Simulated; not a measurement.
# H2Si2Ga2Ca2, r2SCAN: a self-consistent calculation at fixed positions

Program: an electronic-structure code (development build), plane waves with its own PAW datasets. The cell is strained, with displaced atoms. It was generated, and needn't be a real material.

## Input

Lengths are in Å, energies in eV and positions fractional. Keys for the starting density, mixing and convergence are left out.

```yaml
crystal:
  lattice:
    - [6.101643, 3.484384, 0.033039]
    - [-2.058357, 3.526777, 0.036273]
    - [-0.001882, 0.047674, 4.756801]
  atoms:
    - { symbol: H, position: [0.33348, 0.994916, 0.916457] }
    - { symbol: H, position: [0.832538, 0.460882, 0.918223] }
    - { symbol: Si, position: [0.144054, 0.490678, 0.392279] }
    - { symbol: Si, position: [0.658526, 0.000695, 0.45157] }
    - { symbol: Ga, position: [0.301701, 0.980268, 0.548368] }
    - { symbol: Ga, position: [0.832502, 0.491356, 0.559889] }
    - { symbol: Ca, position: [0.005193, 0.031952, 0.985858] }
    - { symbol: Ca, position: [0.506633, 0.479833, 0.012627] }
kpoints:
  mp_grid: { grid: [3, 5, 4], shift: [0.0, 0.0, 0.0] }
magnetization:
  spin_polarized: false
scf:
  occupations: { method: tetrahedron }
  lower_state_search: "off"
hamiltonian:
  pseudopotentials: { kind: paw }
  xc: r2scan
basis:
  ecutwfc: 500
```

## Result

- Free energy: -12537.1563 eV per cell, -1567.1445 eV per atom (its zero depends on the PAW datasets)
- Valence electrons: 56
- k-points at the start of the run: 31
- Spin: not polarised

Electrons near each atom are the smooth valence density's integral over a sphere (radii in Å: H 0.66, Si 1.40, Ga 1.40, Ca 1.40). The spheres may overlap, only waves up to 11 Å⁻¹ are summed, and the values aren't ionic charges.

| Atom | Electrons |
|---|---|
| H 1 | 0.68 |
| H 2 | 0.70 |
| Si 3 | 3.46 |
| Si 4 | 3.37 |
| Ga 5 | 12.26 |
| Ga 6 | 12.42 |
| Ca 7 | 8.47 |
| Ca 8 | 8.38 |

Long-wave Fourier components of the smooth valence density, as its integral over the cell times exp(-iG·r), in electrons:

| h k l | d, Å | Re | Im |
|---|---|---|---|
| 1 0 0 | 7.026 | 2.36 | -0.66 |
| 0 0 1 | 4.756 | -8.53 | 5.92 |
| 0 1 0 | 4.083 | -0.10 | -1.88 |
| 1 0 1 | 3.956 | -2.32 | 2.29 |
| 1 0 -1 | 3.921 | -0.73 | -0.90 |
| 1 -1 0 | 3.545 | -0.12 | -15.6 |
| 1 1 0 | 3.515 | 3.35 | -18.2 |
| 2 0 0 | 3.513 | -2.26 | 11.7 |
| 0 1 1 | 3.126 | -0.50 | -1.87 |
| 0 1 -1 | 3.071 | -0.32 | -3.27 |
| 1 -1 -1 | 2.857 | 12.5 | 15.0 |
| 1 1 1 | 2.855 | 23.4 | 10.8 |
| 2 0 1 | 2.839 | 15.5 | -14.2 |
| 1 -1 1 | 2.828 | 24.8 | 9.48 |

This state isn't known to be the ground state.
